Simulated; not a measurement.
# CrAs2S6Y2, PBE: a self-consistent calculation at fixed positions

Program: an electronic-structure code (development build), plane waves with its own PAW datasets. The cell is a known structure type with other elements put in, then strained and with its atoms displaced. It was generated, and needn't be a real material.

## Input

Lengths are in Å, energies in eV and positions fractional. Keys for the starting density, mixing and convergence are left out.

```yaml
crystal:
  lattice:
    - [3.291092, 5.570774, 0.232763]
    - [-3.310226, 5.581821, 0.310312]
    - [-0.083172, 0.336277, 7.084139]
  atoms:
    - { symbol: Cr, position: [0.027362, 0.990015, 0.980561] }
    - { symbol: As, position: [0.329405, 0.324222, 0.047565] }
    - { symbol: As, position: [0.705335, 0.673544, 0.90561] }
    - { symbol: S, position: [0.145296, 0.201539, 0.193043] }
    - { symbol: S, position: [0.634704, 0.118573, 0.221732] }
    - { symbol: S, position: [0.240321, 0.63167, 0.228351] }
    - { symbol: S, position: [0.88066, 0.793179, 0.758233] }
    - { symbol: S, position: [0.291173, 0.902946, 0.768269] }
    - { symbol: S, position: [0.763705, 0.349331, 0.744126] }
    - { symbol: "Y", position: [0.350526, 0.350085, 0.605515] }
    - { symbol: "Y", position: [0.677509, 0.683182, 0.379094] }
kpoints:
  mp_grid: { grid: [3, 3, 3], shift: [0.5, 0.5, 0.0] }
magnetization:
  spin_polarized: false
scf:
  occupations: { method: fermi_dirac }
  lower_state_search: "off"
hamiltonian:
  pseudopotentials: { kind: paw }
  xc: pbe
basis:
  ecutwfc: 420
```

## Result

- Free energy: -26202.0037 eV per cell, -2382.0003 eV per atom (its zero depends on the PAW datasets)
- Energy extrapolated to zero smearing: -26201.8270 eV per cell
- Valence electrons: 102
- k-points at the start of the run: 14
- Spin: not polarised

Electrons near each atom are the smooth valence density's integral over a sphere (radii in Å: Cr 1.40, As 1.40, S 1.32, Y 1.40). The spheres may overlap, only waves up to 11 Å⁻¹ are summed, and the values aren't ionic charges.

| Atom | Electrons |
|---|---|
| Cr 1 | 13.37 |
| As 2 | 14.77 |
| As 3 | 14.60 |
| S 4 | 5.71 |
| S 5 | 5.43 |
| S 6 | 5.31 |
| S 7 | 5.80 |
| S 8 | 5.40 |
| S 9 | 5.29 |
| Y 10 | 8.66 |
| Y 11 | 8.63 |

Long-wave Fourier components of the smooth valence density, as its integral over the cell times exp(-iG·r), in electrons:

| h k l | d, Å | Re | Im |
|---|---|---|---|
| 0 0 1 | 7.058 | 27.5 | 4.95 |
| 0 1 0 | 5.679 | -3.88 | 0.74 |
| 1 0 0 | 5.671 | -3.74 | -1.88 |
| 1 1 0 | 5.557 | -8.74 | 2.78 |
| 1 1 1 | 4.585 | 8.50 | 2.04 |
| 0 1 1 | 4.582 | 0.69 | -1.82 |
| 1 0 1 | 4.484 | 0.71 | -1.04 |
| 1 0 -1 | 4.359 | 17.1 | -7.22 |
| 0 1 -1 | 4.283 | 15.3 | -1.56 |
| 1 1 -1 | 4.176 | -4.47 | -2.55 |
| 0 0 2 | 3.529 | 6.24 | 3.32 |
| 1 -1 0 | 3.300 | 37.2 | -6.45 |
| 1 2 0 | 3.233 | 33.6 | -5.68 |
| 2 1 0 | 3.228 | 32.9 | -11.3 |

This state isn't known to be the ground state.
